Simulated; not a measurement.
# Ag6Te4Cs2, a composed functional: a self-consistent calculation at fixed positions

Program: an electronic-structure code (development build), plane waves with its own PAW datasets. The cell is a known structure type with other elements put in, at an estimated volume. It was generated, and needn't be a real material.

## Input

Lengths are in Å, energies in eV and positions fractional. Keys for the starting density, mixing and convergence are left out.

```yaml
crystal:
  lattice:
    - [0.0, 4.71887, 0.0]
    - [8.966568, -2.359435, 0.0]
    - [3.666083, 0.0, -8.620007]
  atoms:
    - { symbol: Ag, position: [0.6925, 0.385, 0.542] }
    - { symbol: Ag, position: [0.3075, 0.615, 0.458] }
    - { symbol: Te, position: [0.5204, 0.0408, 0.7735] }
    - { symbol: Te, position: [0.4796, 0.9592, 0.2265] }
    - { symbol: Te, position: [0.2018, 0.4036, 0.2991] }
    - { symbol: Te, position: [0.7982, 0.5964, 0.7009] }
    - { symbol: Ag, position: [0.0622, 0.1244, 0.5922] }
    - { symbol: Ag, position: [0.9378, 0.8756, 0.4078] }
    - { symbol: Cs, position: [0.1347, 0.2694, 0.9535] }
    - { symbol: Cs, position: [0.8653, 0.7306, 0.0465] }
    - { symbol: Ag, position: [0.5878, 0.1756, 0.3745] }
    - { symbol: Ag, position: [0.4122, 0.8244, 0.6255] }
kpoints:
  mp_grid: { grid: [4, 2, 2], shift: [0.0, 0.0, 0.5] }
magnetization:
  spin_polarized: false
scf:
  occupations: { method: fermi_dirac }
  lower_state_search: "off"
hamiltonian:
  pseudopotentials: { kind: paw }
  xc: { exchange: r2scan, correlation: pbesol }
basis:
  ecutwfc: 500
```

## Result

- Free energy: -85090.3229 eV per cell, -7090.8602 eV per atom (its zero depends on the PAW datasets)
- Energy extrapolated to zero smearing: -85090.3228 eV per cell
- Valence electrons: 196
- k-points at the start of the run: 8
- Spin: not polarised

Electrons near each atom are the smooth valence density's integral over a sphere (radii in Å: Ag 1.40, Te 1.40, Cs 1.40). The spheres may overlap, only waves up to 11 Å⁻¹ are summed, and the values aren't ionic charges.

| Atom | Electrons |
|---|---|
| Ag 1 | 17.96 |
| Ag 2 | 17.96 |
| Te 3 | 14.17 |
| Te 4 | 14.17 |
| Te 5 | 14.13 |
| Te 6 | 14.13 |
| Ag 7 | 18.00 |
| Ag 8 | 18.00 |
| Cs 9 | 6.70 |
| Cs 10 | 6.70 |
| Ag 11 | 17.98 |
| Ag 12 | 17.98 |

Long-wave Fourier components of the smooth valence density, as its integral over the cell times exp(-iG·r), in electrons:

| h k l | d, Å | Re | Im |
|---|---|---|---|
| 0 0 1 | 8.620 | -80.1 | 0.00 |
| 0 1 0 | 8.251 | 17.2 | 0.00 |
| 0 1 1 | 7.638 | -3.85 | 0.00 |
| 0 1 -1 | 5.054 | 9.53 | 0.00 |
| 0 1 2 | 4.637 | -5.73 | 0.00 |
| 1 0 0 | 4.537 | -19.0 | 0.00 |
| 1 -1 0 | 4.537 | -19.0 | 0.00 |
| 0 2 1 | 4.463 | 24.3 | 0.00 |
| 0 0 2 | 4.310 | 3.99 | 0.00 |
| 1 0 1 | 4.206 | -6.71 | 0.00 |
| 1 -1 -1 | 4.206 | -6.72 | 0.00 |
| 0 2 0 | 4.126 | 5.73 | 0.00 |
| 1 0 -1 | 3.848 | 16.9 | 0.00 |
| 1 -1 1 | 3.848 | 16.9 | 0.00 |

This state isn't known to be the ground state.
